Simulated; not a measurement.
# Y8C8I8, r2SCAN: a self-consistent calculation at fixed positions

Program: an electronic-structure code (development build), plane waves with its own PAW datasets. The cell is strained, with displaced atoms. It was generated, and needn't be a real material.

## Input

Lengths are in Å, energies in eV and positions fractional. Keys for the starting density, mixing and convergence are left out.

```yaml
crystal:
  lattice:
    - [0.000594, 7.571775, 0.012118]
    - [7.001233, -3.785336, -0.000654]
    - [0.520443, -0.016255, -10.1633]
  atoms:
    - { symbol: "Y", position: [0.072472, 0.145864, 0.86305] }
    - { symbol: "Y", position: [0.078513, 0.646597, 0.860196] }
    - { symbol: "Y", position: [0.569716, 0.144198, 0.862748] }
    - { symbol: "Y", position: [0.576484, 0.647087, 0.866488] }
    - { symbol: "Y", position: [0.422085, 0.349535, 0.129675] }
    - { symbol: "Y", position: [0.430185, 0.86437, 0.136559] }
    - { symbol: "Y", position: [0.93344, 0.352436, 0.141967] }
    - { symbol: "Y", position: [0.915511, 0.856147, 0.136806] }
    - { symbol: C, position: [0.227981, 0.433212, 0.963964] }
    - { symbol: C, position: [0.214003, 0.918107, 0.975797] }
    - { symbol: C, position: [0.709037, 0.421854, 0.970419] }
    - { symbol: C, position: [0.721866, 0.926014, 0.96586] }
    - { symbol: C, position: [0.290827, 0.078605, 0.026734] }
    - { symbol: C, position: [0.287468, 0.572911, 0.025012] }
    - { symbol: C, position: [0.791224, 0.079255, 0.025517] }
    - { symbol: C, position: [0.785284, 0.574755, 0.026509] }
    - { symbol: I, position: [0.072067, 0.170626, 0.337461] }
    - { symbol: I, position: [0.086547, 0.666819, 0.331991] }
    - { symbol: I, position: [0.583724, 0.164136, 0.334378] }
    - { symbol: I, position: [0.583319, 0.669152, 0.334531] }
    - { symbol: I, position: [0.406712, 0.327091, 0.667128] }
    - { symbol: I, position: [0.412493, 0.826325, 0.665016] }
    - { symbol: I, position: [0.922221, 0.325772, 0.66769] }
    - { symbol: I, position: [0.914948, 0.827517, 0.6675] }
kpoints:
  mp_grid: { grid: [3, 3, 2], shift: [0.0, 0.0, 0.5] }
magnetization:
  spin_polarized: false
scf:
  occupations: { method: methfessel_paxton, width: 0.0156 }
  lower_state_search: "off"
hamiltonian:
  pseudopotentials: { kind: paw }
  xc: r2scan
basis:
  ecutwfc: 500
```

## Result

- Free energy: -93137.9512 eV per cell, -3880.7480 eV per atom (its zero depends on the PAW datasets)
- Energy extrapolated to zero smearing: -93137.9511 eV per cell
- Valence electrons: 256
- k-points at the start of the run: 9
- Spin: not polarised

Electrons near each atom are the smooth valence density's integral over a sphere (radii in Å: Y 1.40, C 1.06, I 1.40). The spheres may overlap, only waves up to 11 Å⁻¹ are summed, and the values aren't ionic charges.

| Atom | Electrons |
|---|---|
| Y 1 | 9.04 |
| Y 2 | 9.00 |
| Y 3 | 9.01 |
| Y 4 | 9.06 |
| Y 5 | 9.05 |
| Y 6 | 8.98 |
| Y 7 | 8.99 |
| Y 8 | 8.99 |
| C 9 | 4.62 |
| C 10 | 4.43 |
| C 11 | 4.47 |
| C 12 | 4.46 |
| C 13 | 4.46 |
| C 14 | 4.59 |
| C 15 | 4.44 |
| C 16 | 4.46 |
| I 17 | 15.22 |
| I 18 | 15.22 |
| I 19 | 15.22 |
| I 20 | 15.21 |
| I 21 | 15.23 |
| I 22 | 15.22 |
| I 23 | 15.23 |
| I 24 | 15.23 |

Long-wave Fourier components of the smooth valence density, as the integral over the cell of the density times exp(-iG·r), in electrons:

| h k l | d, Å | Re | Im |
|---|---|---|---|
| 0 0 1 | 10.164 | 18.2 | 0.90 |
| 0 1 0 | 6.993 | 1.02 | -0.51 |
| 1 0 0 | 6.659 | 0.69 | -0.86 |
| 1 -1 0 | 6.658 | 0.21 | 3.97 |
| 0 1 1 | 5.901 | -0.02 | -0.74 |
| 1 -1 -1 | 5.639 | 0.25 | -3.40 |
| 0 1 -1 | 5.630 | 0.15 | 0.44 |
| 1 0 1 | 5.625 | 0.73 | 0.56 |
| 1 0 -1 | 5.517 | -3.75 | -0.02 |
| 1 -1 1 | 5.502 | 1.90 | 0.42 |
| 0 0 2 | 5.082 | -38.8 | 1.30 |
| 0 1 2 | 4.213 | -0.04 | -1.00 |
| 1 -1 -2 | 4.093 | 3.02 | -0.27 |
| 1 0 2 | 4.082 | -4.02 | -0.37 |

This state isn't known to be the ground state.
